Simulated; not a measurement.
# Lu2Ge6Be2, r2SCAN: a self-consistent calculation at fixed positions

Program: an electronic-structure code (development build), plane waves with its own PAW datasets. The cell is a known structure type with other elements put in, at an estimated volume. It was generated, and needn't be a real material.

## Input

Lengths are in Å, energies in eV and positions fractional. Keys for the starting density, mixing and convergence are left out.

```yaml
crystal:
  lattice:
    - [5.929088, 0.0, 0.0]
    - [-2.964544, 5.134742, 0.0]
    - [0.0, 0.0, 5.508098]
  atoms:
    - { symbol: Lu, position: [0.3333, 0.6667, 0.75] }
    - { symbol: Lu, position: [0.6666, 0.3333, 0.25] }
    - { symbol: Ge, position: [0.19322, 0.3864, 0.25] }
    - { symbol: Ge, position: [0.80682, 0.19322, 0.75] }
    - { symbol: Ge, position: [0.6136, 0.80682, 0.25] }
    - { symbol: Ge, position: [0.80678, 0.6136, 0.75] }
    - { symbol: Ge, position: [0.19318, 0.80678, 0.25] }
    - { symbol: Ge, position: [0.3864, 0.19318, 0.75] }
    - { symbol: Be, position: [0.0, 0.0, 0.0] }
    - { symbol: Be, position: [0.0, 0.0, 0.5] }
kpoints:
  mp_grid: { grid: [4, 4, 3], shift: [0.0, 0.0, 0.5] }
magnetization:
  spin_polarized: false
scf:
  occupations: { method: fermi_dirac }
  lower_state_search: "off"
hamiltonian:
  pseudopotentials: { kind: paw }
  xc: r2scan
basis:
  ecutwfc: 500
```

## Result

- Free energy: -55491.2818 eV per cell, -5549.1282 eV per atom (its zero depends on the PAW datasets)
- Energy extrapolated to zero smearing: -55491.2281 eV per cell
- Valence electrons: 138
- k-points at the start of the run: 20
- Spin: not polarised

Electrons near each atom are the smooth valence density's integral over a sphere (radii in Å: Lu 1.40, Ge 1.40, Be 1.31). The spheres may overlap, only waves up to 11 Å⁻¹ are summed, and the values aren't ionic charges.

| Atom | Electrons |
|---|---|
| Lu 1 | 22.95 |
| Lu 2 | 22.95 |
| Ge 3 | 13.16 |
| Ge 4 | 13.16 |
| Ge 5 | 13.16 |
| Ge 6 | 13.16 |
| Ge 7 | 13.16 |
| Ge 8 | 13.16 |
| Be 9 | 1.91 |
| Be 10 | 1.91 |

Long-wave Fourier components of the smooth valence density, as its integral over the cell times exp(-iG·r), in electrons:

| h k l | d, Å | Re | Im |
|---|---|---|---|
| 0 1 0 | 5.135 | -20.2 | 0.00 |
| 1 0 0 | 5.135 | -20.2 | -0.01 |
| 1 -1 0 | 5.135 | -20.2 | -0.01 |
| 0 1 1 | 3.756 | -6.79 | 0.00 |
| 0 1 -1 | 3.756 | 6.79 | 0.00 |
| 1 0 1 | 3.756 | 6.79 | 0.01 |
| 1 0 -1 | 3.756 | -6.79 | -0.01 |
| 1 -1 1 | 3.756 | -6.79 | -0.01 |
| 1 -1 -1 | 3.756 | 6.79 | 0.01 |
| 1 1 0 | 2.965 | 20.4 | 0.01 |
| 1 -2 0 | 2.965 | 20.4 | 0.01 |
| 2 -1 0 | 2.965 | 20.4 | 0.02 |
| 0 0 2 | 2.754 | -86.9 | 0.00 |
| 0 2 0 | 2.567 | -39.0 | 0.00 |

This state isn't known to be the ground state.
